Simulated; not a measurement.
# Cu2Al2S4, r2SCAN: a self-consistent calculation at fixed positions

Program: an electronic-structure code (development build), plane waves with its own PAW datasets. The cell is strained, with displaced atoms. It was generated, and needn't be a real material.

## Input

Lengths are in Å, energies in eV and positions fractional. Keys for the starting density, mixing and convergence are left out.

```yaml
crystal:
  lattice:
    - [-0.079239, 5.31207, 0.048652]
    - [5.370371, -0.079239, -0.036489]
    - [2.681291, 2.568782, -5.219092]
  atoms:
    - { symbol: Cu, position: [0.970245, 0.021365, 0.027112] }
    - { symbol: Cu, position: [0.759246, 0.217261, 0.533245] }
    - { symbol: Al, position: [0.526171, 0.477503, 0.034642] }
    - { symbol: Al, position: [0.230249, 0.744671, 0.539331] }
    - { symbol: S, position: [0.356763, 0.408977, 0.757531] }
    - { symbol: S, position: [0.641651, 0.167191, 0.238116] }
    - { symbol: S, position: [0.863054, 0.850346, 0.745326] }
    - { symbol: S, position: [0.183769, 0.607785, 0.257829] }
kpoints:
  mp_grid: { grid: [4, 4, 4], shift: [0.0, 0.5, 0.5] }
magnetization:
  spin_polarized: true
scf:
  occupations: { method: fermi_dirac }
hamiltonian:
  pseudopotentials: { kind: paw }
  xc: r2scan
basis:
  ecutwfc: 500
```

## Result

- Free energy: -17972.1882 eV per cell, -2246.5235 eV per atom (its zero depends on the PAW datasets)
- Energy extrapolated to zero smearing: -17972.1882 eV per cell
- Valence electrons: 68
- k-points at the start of the run: 32
- Spin: collinear, with every site's spin moment under 0.01 μB

Electrons near each atom are the smooth valence density's integral over a sphere (radii in Å: Cu 1.40, Al 1.40, S 1.32). The spheres may overlap, only waves up to 11 Å⁻¹ are summed, and the values aren't ionic charges.

| Atom | Electrons |
|---|---|
| Cu 1 | 18.57 |
| Cu 2 | 18.70 |
| Al 3 | 3.04 |
| Al 4 | 2.62 |
| S 5 | 5.57 |
| S 6 | 5.78 |
| S 7 | 5.76 |
| S 8 | 5.53 |

Long-wave Fourier components of the smooth valence density, as the integral over the cell of the density times exp(-iG·r), in electrons:

| h k l | d, Å | Re | Im |
|---|---|---|---|
| 0 0 1 | 5.224 | 0.37 | 0.69 |
| 0 1 1 | 4.801 | 12.3 | 10.1 |
| 1 0 0 | 4.768 | 15.5 | 18.1 |
| 0 1 0 | 4.749 | 16.3 | -17.5 |
| 1 0 1 | 4.699 | 10.3 | -12.7 |
| 1 -1 0 | 3.832 | -0.02 | 10.9 |
| 1 1 1 | 3.721 | -0.23 | -3.62 |
| 1 -1 -1 | 3.123 | 28.7 | -4.66 |
| 1 -1 1 | 3.057 | 28.5 | 5.62 |
| 1 1 0 | 3.035 | 31.5 | 13.6 |
| 1 1 2 | 3.026 | 27.7 | -18.9 |
| 0 1 2 | 2.940 | 10.7 | -21.1 |
| 1 0 -1 | 2.937 | 15.1 | -9.51 |
| 0 1 -1 | 2.904 | 9.80 | 12.7 |

This state isn't known to be the ground state.
